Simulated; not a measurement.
# Re2LuGe2, PBE with spin-orbit coupling: a self-consistent calculation at fixed positions

Program: an electronic-structure code (development build), plane waves with its own PAW datasets. The cell is a known structure type with other elements put in, at an estimated volume. It was generated, and needn't be a real material.

## Input

Lengths are in Å, energies in eV and positions fractional. Keys for the starting density, mixing and convergence are left out.

```yaml
crystal:
  lattice:
    - [0.0, 4.176771, 0.0]
    - [4.176771, 0.0, 0.0]
    - [2.088385, 2.088385, -4.853011]
  atoms:
    - { symbol: Re, position: [0.75, 0.25, 0.5] }
    - { symbol: Re, position: [0.25, 0.75, 0.5] }
    - { symbol: Lu, position: [0.0, 0.0, 0.0] }
    - { symbol: Ge, position: [0.375, 0.375, 0.25] }
    - { symbol: Ge, position: [0.625, 0.625, 0.75] }
kpoints:
  mp_grid: { grid: [5, 5, 4], shift: [0.0, 0.0, 0.0] }
magnetization:
  noncollinear: true
  spin_orbit: true
scf:
  occupations: { method: fermi_dirac, width: 0.0272 }
hamiltonian:
  pseudopotentials: { kind: paw_fr }
  xc: pbe
basis:
  ecutwfc: 420
```

## Result

- Free energy: -45129.7126 eV per cell, -9025.9425 eV per atom (its zero depends on the PAW datasets)
- Energy extrapolated to zero smearing: -45129.7083 eV per cell
- Valence electrons: 83
- k-points at the start of the run: 33
- Spin: spinor wavefunctions, with every site's spin moment under 0.01 μB

Electrons near each atom are the smooth valence density's integral over a sphere (radii in Å: Re 1.40, Lu 1.40, Ge 1.40). The spheres may overlap, only waves up to 11 Å⁻¹ are summed, and the values aren't ionic charges.

| Atom | Electrons |
|---|---|
| Re 1 | 14.01 |
| Re 2 | 14.01 |
| Lu 3 | 22.88 |
| Ge 4 | 13.87 |
| Ge 5 | 13.87 |

Long-wave Fourier components of the smooth valence density, as its integral over the cell times exp(-iG·r), in electrons:

| h k l | d, Å | Re | Im |
|---|---|---|---|
| 0 0 1 | 4.853 | -2.52 | 0.00 |
| 0 1 0 | 3.837 | 3.94 | 0.00 |
| 0 1 1 | 3.837 | 3.94 | 0.00 |
| 1 0 0 | 3.837 | 3.94 | 0.00 |
| 1 0 1 | 3.837 | 3.94 | 0.00 |
| 1 -1 0 | 2.953 | 20.0 | 0.00 |
| 1 1 1 | 2.953 | 20.0 | 0.00 |
| 1 0 -1 | 2.558 | 27.9 | 0.00 |
| 0 1 2 | 2.558 | 27.9 | 0.00 |
| 0 1 -1 | 2.558 | 27.9 | 0.00 |
| 1 0 2 | 2.558 | 27.9 | 0.00 |
| 1 1 0 | 2.523 | 28.6 | 0.00 |
| 1 -1 1 | 2.523 | 28.6 | 0.00 |
| 1 -1 -1 | 2.523 | 28.6 | 0.00 |

This state isn't known to be the ground state.
